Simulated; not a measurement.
# Mn2O2, HSE06: a self-consistent calculation at fixed positions

Program: an electronic-structure code (development build), plane waves with its own PAW datasets. The cell is a known structure type with other elements put in, at an estimated volume. It was generated, and needn't be a real material.

## Input

Lengths are in Å, energies in eV and positions fractional. Keys for the starting density, mixing and convergence are left out.

```yaml
crystal:
  lattice:
    - [3.26315, 0.0, 0.0]
    - [0.0, 3.26315, 0.0]
    - [0.0, 0.0, 4.150604]
  atoms:
    - { symbol: Mn, position: [0.0, 0.5, 0.2385], spin: 4.5 }
    - { symbol: Mn, position: [0.5, 0.0, 0.7615], spin: 4.5 }
    - { symbol: O, position: [0.0, 0.0, 0.0], spin: 0.0 }
    - { symbol: O, position: [0.5, 0.5, 0.0], spin: 0.0 }
kpoints:
  mp_grid: { grid: [3, 3, 3], shift: [0, 0, 0] }
magnetization:
  spin_polarized: true
scf:
  occupations: { method: fermi_dirac }
hamiltonian:
  pseudopotentials: { kind: paw }
  xc: hse06
basis:
  ecutwfc: 420
```

## Result

The hybrid ran on the mesh above. Its free energy and density were then corrected to a 6×6×4 mesh, by adding the change that a PBE run showed between the two meshes.

- Free energy: -8928.5997 eV per cell, -2232.1499 eV per atom (its zero depends on the PAW datasets)
- Valence electrons: 42
- Spin: collinear
- Total spin moment of the cell: about 0.4 μB

Electrons near each atom are the smooth valence density's integral over a sphere (radii in Å: Mn 1.40, O 0.95). The spheres may overlap, only waves up to 11 Å⁻¹ are summed, and the values aren't ionic charges. The spin moments are the program's own, from other spheres that don't overlap.

| Atom | Electrons | Spin moment, μB |
|---|---|---|
| Mn 1 | 15.19 | 3.61 |
| Mn 2 | 15.15 | -3.52 |
| O 3 | 5.92 | 0.10 |
| O 4 | 5.92 | 0.10 |

Long-wave Fourier components of the smooth valence density, as its integral over the cell times exp(-iG·r), in electrons:

| h k l | d, Å | Re | Im |
|---|---|---|---|
| 0 0 1 | 4.151 | 12.2 | -0.03 |
| 0 1 0 | 3.263 | -0.04 | 0.00 |
| 1 0 0 | 3.263 | 0.04 | 0.00 |
| 0 1 1 | 2.565 | -0.01 | 18.6 |
| 0 1 -1 | 2.565 | -0.01 | -18.6 |
| 1 0 1 | 2.565 | 0.01 | -18.6 |
| 1 0 -1 | 2.565 | 0.01 | 18.6 |
| 1 1 0 | 2.307 | -9.84 | 0.00 |
| 1 -1 0 | 2.307 | -9.84 | 0.00 |
| 0 0 2 | 2.075 | -9.11 | 0.03 |
| 1 1 1 | 2.017 | 5.10 | 0.02 |
| 1 1 -1 | 2.017 | 5.10 | -0.02 |
| 1 -1 1 | 2.017 | 5.10 | 0.02 |
| 1 -1 -1 | 2.017 | 5.10 | -0.02 |

This state isn't known to be the ground state.
